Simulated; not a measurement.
# TaAl3, a composed functional: a self-consistent calculation at fixed positions

Program: an electronic-structure code (development build), plane waves with its own PAW datasets. The cell is disordered. It was generated, and needn't be a real material.

## Input

Lengths are in Å, energies in eV and positions fractional. Keys for the starting density, mixing and convergence are left out.

```yaml
crystal:
  lattice:
    - [4.288462, 0.096704, -0.318739]
    - [-0.712858, 4.498203, -0.034658]
    - [-1.27118, 0.623851, 3.812529]
  atoms:
    - { symbol: Ta, position: [0.06907, 0.824866, 0.853608] }
    - { symbol: Al, position: [0.355606, 0.305269, 0.196217] }
    - { symbol: Al, position: [0.963649, 0.389085, 0.444397] }
    - { symbol: Al, position: [0.642874, 0.217395, 0.83811] }
kpoints:
  mp_grid: { grid: [5, 4, 5], shift: [0.5, 0.5, 0.5] }
magnetization:
  spin_polarized: false
scf:
  occupations: { method: fermi_dirac }
  lower_state_search: "off"
hamiltonian:
  pseudopotentials: { kind: paw }
  xc: { exchange: r2scan, correlation: pbesol }
basis:
  ecutwfc: 500
```

## Result

- Free energy: -11580.4161 eV per cell, -2895.1040 eV per atom (its zero depends on the PAW datasets)
- Energy extrapolated to zero smearing: -11580.3805 eV per cell
- Valence electrons: 22
- k-points at the start of the run: 50
- Spin: not polarised

Electrons near each atom are the smooth valence density's integral over a sphere (radii in Å: Ta 1.40, Al 1.40). The spheres may overlap, only waves up to 11 Å⁻¹ are summed, and the values aren't ionic charges.

| Atom | Electrons |
|---|---|
| Ta 1 | 11.05 |
| Al 2 | 2.65 |
| Al 3 | 2.60 |
| Al 4 | 2.56 |

Long-wave Fourier components of the smooth valence density, as its integral over the cell times exp(-iG·r), in electrons:

| h k l | d, Å | Re | Im |
|---|---|---|---|
| 0 1 0 | 4.459 | 2.86 | 4.45 |
| 1 0 0 | 3.974 | 7.48 | -3.37 |
| 0 0 1 | 3.720 | 4.88 | 5.99 |
| 1 0 -1 | 3.398 | 1.52 | -7.12 |
| 0 1 1 | 3.104 | -2.60 | 6.45 |
| 1 -1 0 | 3.070 | -0.31 | -6.87 |
| 1 -1 -1 | 3.006 | -4.70 | -3.79 |
| 1 1 0 | 2.873 | 4.64 | 4.16 |
| 0 1 -1 | 2.660 | 5.72 | 0.67 |
| 1 1 -1 | 2.475 | 4.80 | -1.20 |
| 1 0 1 | 2.328 | 4.02 | 2.18 |
| 0 2 0 | 2.229 | -2.27 | 3.10 |
| 1 1 1 | 2.115 | -0.17 | 3.69 |
| 2 0 -1 | 2.096 | -0.43 | -3.77 |

This state isn't known to be the ground state.
